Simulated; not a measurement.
# CoMn, LDA: a self-consistent calculation at fixed positions

Program: an electronic-structure code (development build), plane waves with its own PAW datasets. The cell is a known structure type with other elements put in, at an estimated volume. It was generated, and needn't be a real material.

## Input

Lengths are in Å, energies in eV and positions fractional. Keys for the starting density, mixing and convergence are left out.

```yaml
crystal:
  lattice:
    - [2.95940716, 0.0, 0.0]
    - [0.0, 2.95940716, 0.0]
    - [0.0, 0.0, 2.95940716]
  atoms:
    - { symbol: Co, position: [0.0, 0.0, 0.0], spin: 2.44, spin_axis: [0.27827, 0.95534, -0.09945] }
    - { symbol: Mn, position: [0.5, 0.5, 0.5], spin: 3.66, spin_axis: [-0.06425, -0.0848, -0.99432] }
kpoints:
  mp_grid: { grid: [6, 6, 6], shift: [0.0, 0.0, 0.0] }
magnetization:
  noncollinear: true
  spin_orbit: false
scf:
  occupations: { method: cold, width: 0.0566 }
hamiltonian:
  pseudopotentials: { kind: paw }
  xc: lda
basis:
  ecutwfc: 420
```

## Result

The moments were held by a constraint that the input above leaves out: spin_locking {"lock_directions": true}.

- Free energy: -8903.0735 eV per cell, -4451.5368 eV per atom (its zero depends on the PAW datasets)
- Energy extrapolated to zero smearing: -8903.0732 eV per cell
- Valence electrons: 32
- k-points at the start of the run: 20
- Spin: spinor wavefunctions
- Total spin moment of the cell: about (0.1, 0.8, -3.4) μB

Electrons near each atom are the smooth valence density's integral over a sphere (radii in Å: Co 1.39, Mn 1.40). The spheres may overlap, only waves up to 11 Å⁻¹ are summed, and the values aren't ionic charges. The spin moments are the program's own, under a smooth weight round each atom that overlaps its neighbours', so an atom can show some of a neighbour's spin and they needn't add up to the total.

| Atom | Electrons | Spin moment (x, y, z), μB |
|---|---|---|
| Co 1 | 16.73 | 0.30, 1.05, -0.20 |
| Mn 2 | 14.62 | -0.19, -0.24, -2.97 |

Long-wave Fourier components of the smooth valence density, as its integral over the cell times exp(-iG·r), in electrons:

| h k l | d, Å | Re | Im |
|---|---|---|---|
| 0 0 1 | 2.959 | 2.22 | 0.00 |
| 0 1 0 | 2.959 | 2.22 | 0.00 |
| 1 0 0 | 2.959 | 2.22 | 0.00 |
| 0 1 1 | 2.093 | 17.7 | 0.00 |
| 0 1 -1 | 2.093 | 17.7 | 0.00 |
| 1 0 1 | 2.093 | 17.7 | 0.00 |
| 1 0 -1 | 2.093 | 17.7 | 0.00 |
| 1 1 0 | 2.093 | 17.7 | 0.00 |
| 1 -1 0 | 2.093 | 17.7 | 0.00 |
| 1 1 1 | 1.709 | 1.94 | 0.00 |
| 1 1 -1 | 1.709 | 1.94 | 0.00 |
| 1 -1 1 | 1.709 | 1.94 | 0.00 |
| 1 -1 -1 | 1.709 | 1.94 | 0.00 |
| 0 0 2 | 1.480 | 12.0 | 0.00 |
